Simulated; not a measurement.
# Hg2Gd2Ge2, PBE: a self-consistent calculation at fixed positions

Program: an electronic-structure code (development build), plane waves with its own PAW datasets. The cell is a known structure type with other elements put in, at an estimated volume. It was generated, and needn't be a real material.

## Input

Lengths are in Å, energies in eV and positions fractional. Keys for the starting density, mixing and convergence are left out.

```yaml
crystal:
  lattice:
    - [4.333685, 0.0, 0.0]
    - [0.0, 4.333685, 0.0]
    - [0.0, 0.0, 8.286316]
  atoms:
    - { symbol: Hg, position: [0.75, 0.25, 0.0] }
    - { symbol: Hg, position: [0.25, 0.75, 0.0] }
    - { symbol: Gd, position: [0.25, 0.25, 0.65] }
    - { symbol: Gd, position: [0.75, 0.75, 0.35] }
    - { symbol: Ge, position: [0.25, 0.25, 0.222] }
    - { symbol: Ge, position: [0.75, 0.75, 0.778] }
kpoints:
  mp_grid: { grid: [4, 4, 2], shift: [0.5, 0.5, 0.0] }
magnetization:
  spin_polarized: false
scf:
  occupations: { method: fermi_dirac }
  lower_state_search: "off"
hamiltonian:
  pseudopotentials: { kind: paw }
  xc: pbe
basis:
  ecutwfc: 420
```

## Result

- Free energy: -54869.3187 eV per cell, -9144.8864 eV per atom (its zero depends on the PAW datasets)
- Energy extrapolated to zero smearing: -54868.4179 eV per cell
- Valence electrons: 104
- k-points at the start of the run: 6
- Spin: not polarised

Electrons near each atom are the smooth valence density's integral over a sphere (radii in Å: Hg 1.40, Gd 1.40, Ge 1.40). The spheres may overlap, only waves up to 11 Å⁻¹ are summed, and the values aren't ionic charges.

| Atom | Electrons |
|---|---|
| Hg 1 | 18.58 |
| Hg 2 | 18.58 |
| Gd 3 | 15.77 |
| Gd 4 | 15.77 |
| Ge 5 | 12.85 |
| Ge 6 | 12.85 |

Long-wave Fourier components of the smooth valence density, as its integral over the cell times exp(-iG·r), in electrons:

| h k l | d, Å | Re | Im |
|---|---|---|---|
| 0 0 1 | 8.286 | 22.6 | 0.00 |
| 0 0 2 | 4.143 | 1.33 | 0.00 |
| 0 1 1 | 3.840 | -1.31 | 0.00 |
| 0 1 -1 | 3.840 | 1.31 | 0.00 |
| 1 0 1 | 3.840 | -1.31 | 0.00 |
| 1 0 -1 | 3.840 | 1.31 | 0.00 |
| 1 1 0 | 3.064 | -15.5 | 0.00 |
| 1 -1 0 | 3.064 | 15.5 | 0.00 |
| 0 1 2 | 2.995 | -26.6 | 0.00 |
| 0 1 -2 | 2.995 | 26.6 | 0.00 |
| 1 0 2 | 2.995 | -26.6 | 0.00 |
| 1 0 -2 | 2.995 | 26.6 | 0.00 |
| 1 1 1 | 2.874 | 32.8 | 0.00 |
| 1 1 -1 | 2.874 | 32.8 | 0.00 |

This state isn't known to be the ground state.
